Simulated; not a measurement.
# In8BiCe2, LDA +U: a self-consistent calculation at fixed positions

Program: an electronic-structure code (development build), plane waves with its own PAW datasets. The cell is a slab in vacuum. It was generated, and needn't be a real material.

## Input

Lengths are in Å, energies in eV and positions fractional. Keys for the starting density, mixing and convergence are left out.

```yaml
crystal:
  lattice:
    - [4.933622, 0.0, 0.0]
    - [-0.151662, 12.5366, 0.0]
    - [0.0, 0.0, 19.80677349]
  atoms:
    - { symbol: In, position: [0.464873, 0.49315, 0.42914612] }
    - { symbol: In, position: [0.936463, 0.527314, 0.55533243] }
    - { symbol: In, position: [0.448309, 0.328126, 0.57085388] }
    - { symbol: In, position: [0.441253, 0.72617, 0.55951811] }
    - { symbol: Bi, position: [0.903234, 0.974762, 0.44352647] }
    - { symbol: Ce, position: [0.020734, 0.313345, 0.45283852], spin: 1.0 }
    - { symbol: Ce, position: [0.992915, 0.687631, 0.4334226], spin: -1.0 }
    - { symbol: In, position: [0.500777, 0.120664, 0.43690071] }
    - { symbol: In, position: [0.890943, 0.137469, 0.56237291] }
    - { symbol: In, position: [0.424614, 0.860946, 0.44093179] }
    - { symbol: In, position: [0.925621, 0.890272, 0.55869848] }
kpoints:
  mp_grid: { grid: [4, 2, 1], shift: [0.5, 0.0, 0.0] }
magnetization:
  spin_polarized: true
scf:
  occupations: { method: fermi_dirac }
hamiltonian:
  pseudopotentials: { kind: paw }
  xc: lda
  hubbard:
    projectors: atomic
    sites: [{ species: Ce, l: f, u: 4.72, j: 0.69 }]
efield:
  axis: 3
  dipole_correction: true
basis:
  ecutwfc: 420
```

## Result

- Free energy: -68530.9944 eV per cell, -6230.0904 eV per atom (its zero depends on the PAW datasets)
- Energy extrapolated to zero smearing: -68530.8688 eV per cell
- Valence electrons: 143
- k-points at the start of the run: 4
- Spin: collinear
- Total spin moment of the cell: about 0.0 μB

Electrons near each atom are the smooth valence density's integral over a sphere (radii in Å: In 1.40, Bi 1.40, Ce 1.40). The spheres may overlap, only waves up to 11 Å⁻¹ are summed, and the values aren't ionic charges. The spin moments are the program's own, from other spheres that don't overlap.

| Atom | Electrons | Spin moment, μB |
|---|---|---|
| In 1 | 11.43 | 0.00 |
| In 2 | 11.36 | 0.00 |
| In 3 | 11.35 | 0.01 |
| In 4 | 11.38 | -0.01 |
| Bi 5 | 13.15 | 0.00 |
| Ce 6 | 9.29 | 1.02 |
| Ce 7 | 9.29 | -1.03 |
| In 8 | 11.48 | 0.00 |
| In 9 | 11.41 | 0.01 |
| In 10 | 11.62 | 0.00 |
| In 11 | 11.57 | 0.00 |

Long-wave Fourier components of the smooth valence density, as its integral over the cell times exp(-iG·r), in electrons:

| h k l | d, Å | Re | Im |
|---|---|---|---|
| 0 0 1 | 19.807 | -130 | -4.27 |
| 0 1 0 | 12.537 | 7.87 | 4.67 |
| 0 1 1 | 10.593 | -5.51 | -8.13 |
| 0 1 -1 | 10.593 | -9.67 | -0.63 |
| 0 0 2 | 9.903 | 95.9 | 7.10 |
| 0 1 2 | 7.771 | 3.52 | 10.6 |
| 0 1 -2 | 7.771 | 9.88 | -3.47 |
| 0 0 3 | 6.602 | -50.1 | -7.82 |
| 0 2 0 | 6.268 | 3.02 | 7.10 |
| 0 2 1 | 5.976 | -3.26 | -13.6 |
| 0 2 -1 | 5.976 | -2.27 | 0.28 |
| 0 1 3 | 5.842 | -2.40 | -11.8 |
| 0 1 -3 | 5.842 | -7.96 | 7.01 |
| 0 2 2 | 5.296 | 2.54 | 17.5 |

This state isn't known to be the ground state. An open f shell has many self-consistent states, and a run often ends in a higher one.
